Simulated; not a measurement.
# Si3Zr6, r2SCAN: a self-consistent calculation at fixed positions

Program: an electronic-structure code (development build), plane waves with its own PAW datasets. The cell is a known structure type with other elements put in, then strained and with its atoms displaced. It was generated, and needn't be a real material.

## Input

Lengths are in Å, energies in eV and positions fractional. Keys for the starting density, mixing and convergence are left out.

```yaml
crystal:
  lattice:
    - [6.545813, -0.096625, -0.012883]
    - [-3.356586, 5.91805, 0.040322]
    - [-0.006109, 0.018552, 3.25374]
  atoms:
    - { symbol: Si, position: [0.999795, 0.002685, 0.524589] }
    - { symbol: Si, position: [0.344488, 0.670702, 0.992694] }
    - { symbol: Si, position: [0.674768, 0.347468, 0.985763] }
    - { symbol: Zr, position: [0.598419, 0.988975, 0.490378] }
    - { symbol: Zr, position: [0.387632, 0.390038, 0.508418] }
    - { symbol: Zr, position: [0.999658, 0.62526, 0.493058] }
    - { symbol: Zr, position: [0.240118, 0.998481, 0.007261] }
    - { symbol: Zr, position: [0.742124, 0.736009, 0.00034] }
    - { symbol: Zr, position: [0.984902, 0.244473, 0.993444] }
kpoints:
  mp_grid: { grid: [3, 3, 6], shift: [0.5, 0.5, 0.0] }
magnetization:
  spin_polarized: false
scf:
  occupations: { method: fermi_dirac }
  lower_state_search: "off"
hamiltonian:
  pseudopotentials: { kind: paw }
  xc: r2scan
basis:
  ecutwfc: 500
```

## Result

- Free energy: -27081.6040 eV per cell, -3009.0671 eV per atom (its zero depends on the PAW datasets)
- Energy extrapolated to zero smearing: -27081.5119 eV per cell
- Valence electrons: 84
- k-points at the start of the run: 28
- Spin: not polarised

Electrons near each atom are the smooth valence density's integral over a sphere (radii in Å: Si 1.40, Zr 1.40). The spheres may overlap, only waves up to 11 Å⁻¹ are summed, and the values aren't ionic charges.

| Atom | Electrons |
|---|---|
| Si 1 | 5.27 |
| Si 2 | 4.25 |
| Si 3 | 4.24 |
| Zr 4 | 10.74 |
| Zr 5 | 10.75 |
| Zr 6 | 10.80 |
| Zr 7 | 11.15 |
| Zr 8 | 11.18 |
| Zr 9 | 11.01 |

Long-wave Fourier components of the smooth valence density, as its integral over the cell times exp(-iG·r), in electrons:

| h k l | d, Å | Re | Im |
|---|---|---|---|
| 0 1 0 | 5.868 | 4.53 | 1.60 |
| 1 -1 0 | 5.787 | 5.35 | -0.91 |
| 1 0 0 | 5.646 | 4.23 | 0.46 |
| 1 -2 0 | 3.401 | -13.2 | 2.29 |
| 1 1 0 | 3.316 | -10.2 | 0.16 |
| 2 -1 0 | 3.272 | -11.3 | -3.27 |
| 0 0 1 | 3.254 | 1.57 | 0.09 |
| 0 2 0 | 2.934 | 1.29 | -0.52 |
| 2 -2 0 | 2.893 | 0.98 | -1.44 |
| 0 1 1 | 2.859 | 6.71 | -1.20 |
| 1 -1 -1 | 2.847 | 6.83 | -0.69 |
| 0 1 -1 | 2.832 | 5.34 | -0.11 |
| 1 -1 1 | 2.825 | 5.99 | 0.92 |
| 2 0 0 | 2.823 | 2.72 | 0.17 |

This state isn't known to be the ground state.
